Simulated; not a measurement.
# S7, revPBE0: a self-consistent calculation at fixed positions

Program: an electronic-structure code (development build), plane waves with its own PAW datasets. The system is an isolated atom, molecule or cluster in a periodic box.

## Input

Lengths are in Å, energies in eV and positions fractional. Keys for the starting density, mixing and convergence are left out.

```yaml
crystal:
  lattice:
    - [14.795224, 0.0, 0.0]
    - [0.0, 14.787285, 0.0]
    - [0.0, 0.0, 14.804429]
  atoms:
    - { symbol: S, position: [0.498496983, 0.500079387, 0.502696198] }
    - { symbol: S, position: [0.499354073, 0.498648436, 0.368842693] }
    - { symbol: S, position: [0.630927846, 0.482024384, 0.500352021] }
    - { symbol: S, position: [0.500201394, 0.504002453, 0.631157307] }
    - { symbol: S, position: [0.369072154, 0.517518476, 0.499953318] }
    - { symbol: S, position: [0.482652759, 0.369270302, 0.504311635] }
    - { symbol: S, position: [0.52117898, 0.630729698, 0.503684184] }
kpoints:
  mp_grid: { grid: [1, 1, 1], shift: [0, 0, 0] }
magnetization:
  spin_polarized: false
scf:
  occupations: { method: fermi_dirac }
hamiltonian:
  pseudopotentials: { kind: paw }
  xc: revpbe0
basis:
  ecutwfc: 420
```

## Result

- Free energy: -6321.9773 eV per cell, -903.1396 eV per atom (its zero depends on the PAW datasets)
- Valence electrons: 42
- k-points at the start of the run: 1
- Spin: not polarised

Electrons near each atom are the smooth valence density's integral over a sphere (radii in Å: S 1.32). The spheres may overlap, only waves up to 11 Å⁻¹ are summed, and the values aren't ionic charges.

| Atom | Electrons |
|---|---|
| S 1 | 7.72 |
| S 2 | 5.32 |
| S 3 | 5.33 |
| S 4 | 5.45 |
| S 5 | 5.40 |
| S 6 | 5.37 |
| S 7 | 5.35 |

Long-wave Fourier components of the smooth valence density, as its integral over the cell times exp(-iG·r), in electrons:

| h k l | d, Å | Re | Im |
|---|---|---|---|
| 0 0 1 | 14.804 | -36.8 | 0.38 |
| 1 0 0 | 14.795 | -36.7 | 0.06 |
| 0 1 0 | 14.787 | -36.7 | 0.08 |
| 1 0 1 | 10.465 | 31.8 | -0.42 |
| 1 0 -1 | 10.465 | 31.8 | 0.30 |
| 0 1 1 | 10.462 | 31.7 | -0.33 |
| 0 1 -1 | 10.462 | 31.9 | 0.23 |
| 1 1 0 | 10.459 | 31.7 | -0.09 |
| 1 -1 0 | 10.459 | 31.9 | 0.05 |
| 1 1 1 | 8.542 | -27.0 | 0.31 |
| 1 1 -1 | 8.542 | -27.3 | -0.18 |
| 1 -1 1 | 8.542 | -27.4 | 0.27 |
| 1 -1 -1 | 8.542 | -27.2 | -0.30 |
| 0 0 2 | 7.402 | 25.0 | -0.70 |

This state isn't known to be the ground state.
